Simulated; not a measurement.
# O10Sb5Cs10, PBE: a self-consistent calculation at fixed positions

Program: an electronic-structure code (development build), plane waves with its own PAW datasets. The cell is a slab in vacuum. It was generated, and needn't be a real material.

## Input

Lengths are in Å, energies in eV and positions fractional. Keys for the starting density, mixing and convergence are left out.

```yaml
crystal:
  lattice:
    - [4.389073, 0.0, 0.0]
    - [2.225283, -7.541547, 0.0]
    - [0.0, 0.0, 37.04843465]
  atoms:
    - { symbol: O, position: [0.048602, 0.865747, 0.31286947] }
    - { symbol: O, position: [0.956328, 0.028298, 0.42838122] }
    - { symbol: O, position: [0.792492, 0.219691, 0.54122468] }
    - { symbol: O, position: [0.665232, 0.376468, 0.6533232] }
    - { symbol: O, position: [0.587113, 0.548355, 0.7705706] }
    - { symbol: O, position: [0.796198, 0.364552, 0.28447111] }
    - { symbol: O, position: [0.657373, 0.55994, 0.39943236] }
    - { symbol: O, position: [0.566288, 0.714154, 0.50656299] }
    - { symbol: O, position: [0.439466, 0.884469, 0.62628171] }
    - { symbol: O, position: [0.337095, 0.074743, 0.7359611] }
    - { symbol: Sb, position: [0.941381, 0.139939, 0.30387388] }
    - { symbol: Sb, position: [0.814024, 0.263696, 0.41411975] }
    - { symbol: Sb, position: [0.693016, 0.469328, 0.52285303] }
    - { symbol: Sb, position: [0.591036, 0.633016, 0.63677306] }
    - { symbol: Sb, position: [0.444783, 0.814304, 0.7508505] }
    - { symbol: Cs, position: [0.370535, 0.343639, 0.2294294] }
    - { symbol: Cs, position: [0.266973, 0.509132, 0.33676961] }
    - { symbol: Cs, position: [0.111814, 0.672971, 0.4510095] }
    - { symbol: Cs, position: [0.965082, 0.852878, 0.56442113] }
    - { symbol: Cs, position: [0.873756, 0.01618, 0.6804556] }
    - { symbol: Cs, position: [0.594754, 0.755495, 0.26363992] }
    - { symbol: Cs, position: [0.514803, 0.945021, 0.37474436] }
    - { symbol: Cs, position: [0.398259, 0.098589, 0.49145053] }
    - { symbol: Cs, position: [0.285777, 0.244097, 0.59874445] }
    - { symbol: Cs, position: [0.179311, 0.437417, 0.70967296] }
kpoints:
  mp_grid: { grid: [4, 3, 1], shift: [0.5, 0.5, 0.0] }
magnetization:
  spin_polarized: false
scf:
  occupations: { method: fermi_dirac }
  lower_state_search: "off"
hamiltonian:
  pseudopotentials: { kind: paw }
  xc: pbe
efield:
  axis: 3
  dipole_correction: true
basis:
  ecutwfc: 420
```

## Result

- Free energy: -94799.1104 eV per cell, -3791.9644 eV per atom (its zero depends on the PAW datasets)
- Energy extrapolated to zero smearing: -94798.8588 eV per cell
- Valence electrons: 225
- k-points at the start of the run: 6
- Spin: not polarised

Electrons near each atom are the smooth valence density's integral over a sphere (radii in Å: O 0.95, Sb 1.40, Cs 1.40). The spheres may overlap, only waves up to 11 Å⁻¹ are summed, and the values aren't ionic charges.

| Atom | Electrons |
|---|---|
| O 1 | 5.55 |
| O 2 | 5.68 |
| O 3 | 5.59 |
| O 4 | 5.56 |
| O 5 | 5.38 |
| O 6 | 5.71 |
| O 7 | 5.46 |
| O 8 | 5.61 |
| O 9 | 5.61 |
| O 10 | 5.50 |
| Sb 11 | 13.41 |
| Sb 12 | 13.27 |
| Sb 13 | 13.28 |
| Sb 14 | 13.24 |
| Sb 15 | 12.98 |
| Cs 16 | 6.69 |
| Cs 17 | 6.72 |
| Cs 18 | 6.73 |
| Cs 19 | 6.71 |
| Cs 20 | 6.72 |
| Cs 21 | 6.70 |
| Cs 22 | 6.73 |
| Cs 23 | 6.73 |
| Cs 24 | 6.72 |
| Cs 25 | 6.71 |

Long-wave Fourier components of the smooth valence density, as its integral over the cell times exp(-iG·r), in electrons:

| h k l | d, Å | Re | Im |
|---|---|---|---|
| 0 0 1 | 37.048 | -125 | 2.54 |
| 0 0 2 | 18.524 | -23.7 | 2.68 |
| 0 0 3 | 12.350 | 34.0 | -3.80 |
| 0 0 4 | 9.262 | 22.4 | -4.66 |
| 0 1 0 | 7.542 | -6.16 | -2.93 |
| 0 0 5 | 7.410 | -15.8 | 2.56 |
| 0 1 1 | 7.390 | -18.1 | 2.77 |
| 0 1 -1 | 7.390 | 26.4 | 8.65 |
| 0 1 2 | 6.985 | 2.59 | 2.28 |
| 0 1 -2 | 6.985 | -13.5 | -14.7 |
| 0 1 3 | 6.436 | 16.7 | -8.34 |
| 0 1 -3 | 6.436 | 1.58 | 6.65 |
| 0 0 6 | 6.175 | -15.7 | 12.6 |
| 0 1 4 | 5.848 | 0.45 | -0.11 |

This state isn't known to be the ground state.
